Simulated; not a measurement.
# Eu4Se8Ge2, PBE: a self-consistent calculation at fixed positions

Program: an electronic-structure code (development build), plane waves with its own PAW datasets. The cell is strained, with displaced atoms. It was generated, and needn't be a real material.

## Input

Lengths are in Å, energies in eV and positions fractional. Keys for the starting density, mixing and convergence are left out.

```yaml
crystal:
  lattice:
    - [7.073769, -0.012777, -0.010512]
    - [-0.012944, 7.070125, -0.077515]
    - [-2.665646, -0.082924, 8.12597]
  atoms:
    - { symbol: Eu, position: [0.723707, 0.230221, 0.058176] }
    - { symbol: Eu, position: [0.275981, 0.728157, 0.945692] }
    - { symbol: Eu, position: [0.758707, 0.215441, 0.567702] }
    - { symbol: Eu, position: [0.248197, 0.70779, 0.433452] }
    - { symbol: Se, position: [0.090087, 0.270726, 0.385365] }
    - { symbol: Se, position: [0.920849, 0.778409, 0.621679] }
    - { symbol: Se, position: [0.088397, 0.291798, 0.913865] }
    - { symbol: Se, position: [0.910767, 0.788846, 0.08586] }
    - { symbol: Se, position: [0.518372, 0.486475, 0.26362] }
    - { symbol: Se, position: [0.481337, 0.992574, 0.737047] }
    - { symbol: Ge, position: [0.273199, 0.24468, 0.196498] }
    - { symbol: Ge, position: [0.73629, 0.751841, 0.803077] }
    - { symbol: Se, position: [0.474488, 0.975724, 0.254182] }
    - { symbol: Se, position: [0.51257, 0.482921, 0.741819] }
kpoints:
  mp_grid: { grid: [3, 3, 3], shift: [0.0, 0.0, 0.5] }
magnetization:
  spin_polarized: false
scf:
  occupations: { method: fermi_dirac }
  lower_state_search: "off"
hamiltonian:
  pseudopotentials: { kind: paw }
  xc: pbe
basis:
  ecutwfc: 420
```

## Result

- Free energy: -87397.9289 eV per cell, -6242.7092 eV per atom (its zero depends on the PAW datasets)
- Energy extrapolated to zero smearing: -87396.0733 eV per cell
- Valence electrons: 224
- k-points at the start of the run: 14
- Spin: not polarised

Electrons near each atom are the smooth valence density's integral over a sphere (radii in Å: Eu 1.40, Se 1.40, Ge 1.40). The spheres may overlap, only waves up to 11 Å⁻¹ are summed, and the values aren't ionic charges.

| Atom | Electrons |
|---|---|
| Eu 1 | 14.68 |
| Eu 2 | 14.69 |
| Eu 3 | 14.67 |
| Eu 4 | 14.68 |
| Se 5 | 15.06 |
| Se 6 | 15.06 |
| Se 7 | 15.02 |
| Se 8 | 15.03 |
| Se 9 | 15.08 |
| Se 10 | 15.04 |
| Ge 11 | 13.19 |
| Ge 12 | 13.15 |
| Se 13 | 15.08 |
| Se 14 | 15.06 |

Long-wave Fourier components of the smooth valence density, as its integral over the cell times exp(-iG·r), in electrons:

| h k l | d, Å | Re | Im |
|---|---|---|---|
| 0 0 1 | 8.120 | 9.38 | 0.29 |
| 0 1 0 | 7.069 | 0.08 | -0.14 |
| 1 0 0 | 6.718 | -14.8 | -1.97 |
| 1 0 -1 | 6.221 | 27.5 | -0.81 |
| 0 1 -1 | 5.390 | 24.7 | 0.19 |
| 0 1 1 | 5.275 | -23.9 | 1.42 |
| 1 -1 0 | 4.895 | -0.04 | 8.30 |
| 1 1 0 | 4.845 | 1.30 | 9.21 |
| 1 1 -1 | 4.687 | -6.60 | 0.53 |
| 1 -1 -1 | 4.654 | 7.52 | -1.26 |
| 1 0 1 | 4.527 | -24.8 | 2.30 |
| 1 0 -2 | 4.088 | 18.0 | -0.33 |
| 0 0 2 | 4.060 | -19.8 | -1.21 |
| 1 -1 1 | 3.845 | 7.06 | -1.41 |

This state isn't known to be the ground state.
